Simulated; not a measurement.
# Cs2As2O8, PBE: a self-consistent calculation at fixed positions

Program: an electronic-structure code (development build), plane waves with its own PAW datasets. The cell is a known structure type with other elements put in, at an estimated volume. It was generated, and needn't be a real material.

## Input

Lengths are in Å, energies in eV and positions fractional. Keys for the starting density, mixing and convergence are left out.

```yaml
crystal:
  lattice:
    - [-3.701199, 3.701199, 3.367608]
    - [3.701199, -3.701199, 3.367608]
    - [3.701199, 3.701199, -3.367608]
  atoms:
    - { symbol: Cs, position: [0.0, 0.0, 0.0] }
    - { symbol: Cs, position: [0.75, 0.25, 0.5] }
    - { symbol: As, position: [0.5, 0.5, 0.0] }
    - { symbol: As, position: [0.25, 0.75, 0.5] }
    - { symbol: O, position: [0.477, 0.301, 0.176] }
    - { symbol: O, position: [0.051, 0.375, 0.324] }
    - { symbol: O, position: [0.125, 0.301, 0.824] }
    - { symbol: O, position: [0.051, 0.727, 0.676] }
    - { symbol: O, position: [0.273, 0.949, 0.324] }
    - { symbol: O, position: [0.699, 0.523, 0.824] }
    - { symbol: O, position: [0.625, 0.949, 0.676] }
    - { symbol: O, position: [0.699, 0.875, 0.176] }
kpoints:
  mp_grid: { grid: [4, 4, 4], shift: [0.0, 0.0, 0.0] }
magnetization:
  spin_polarized: false
scf:
  occupations: { method: fermi_dirac }
  lower_state_search: "off"
hamiltonian:
  pseudopotentials: { kind: paw }
  xc: pbe
basis:
  ecutwfc: 420
```

## Result

- Free energy: -25575.5637 eV per cell, -2131.2970 eV per atom (its zero depends on the PAW datasets)
- Energy extrapolated to zero smearing: -25575.4519 eV per cell
- Valence electrons: 96
- k-points at the start of the run: 13
- Spin: not polarised

Electrons near each atom are the smooth valence density's integral over a sphere (radii in Å: Cs 1.40, As 1.40, O 0.95). The spheres may overlap, only waves up to 11 Å⁻¹ are summed, and the values aren't ionic charges.

| Atom | Electrons |
|---|---|
| Cs 1 | 6.79 |
| Cs 2 | 6.79 |
| As 3 | 14.87 |
| As 4 | 14.87 |
| O 5 | 5.56 |
| O 6 | 5.56 |
| O 7 | 5.56 |
| O 8 | 5.56 |
| O 9 | 5.56 |
| O 10 | 5.56 |
| O 11 | 5.56 |
| O 12 | 5.56 |

Long-wave Fourier components of the smooth valence density, as its integral over the cell times exp(-iG·r), in electrons:

| h k l | d, Å | Re | Im |
|---|---|---|---|
| 0 1 -1 | 4.982 | -5.81 | -5.81 |
| 1 0 0 | 4.982 | -5.81 | -5.81 |
| 1 0 -1 | 4.982 | -5.81 | 5.81 |
| 0 1 0 | 4.982 | -5.81 | 5.81 |
| 1 -1 1 | 3.701 | 38.1 | 0.00 |
| 1 -1 -1 | 3.701 | 38.1 | 0.00 |
| 1 0 1 | 2.971 | -15.2 | 15.2 |
| 1 -2 1 | 2.971 | -15.2 | -15.2 |
| 0 1 1 | 2.971 | -15.2 | -15.2 |
| 0 1 -2 | 2.971 | -15.2 | 15.2 |
| 1 0 -2 | 2.971 | -15.2 | -15.2 |
| 1 -2 0 | 2.971 | -15.2 | 15.2 |
| 2 -1 0 | 2.971 | -15.2 | 15.2 |
| 2 -1 -1 | 2.971 | -15.2 | -15.2 |

This state isn't known to be the ground state.
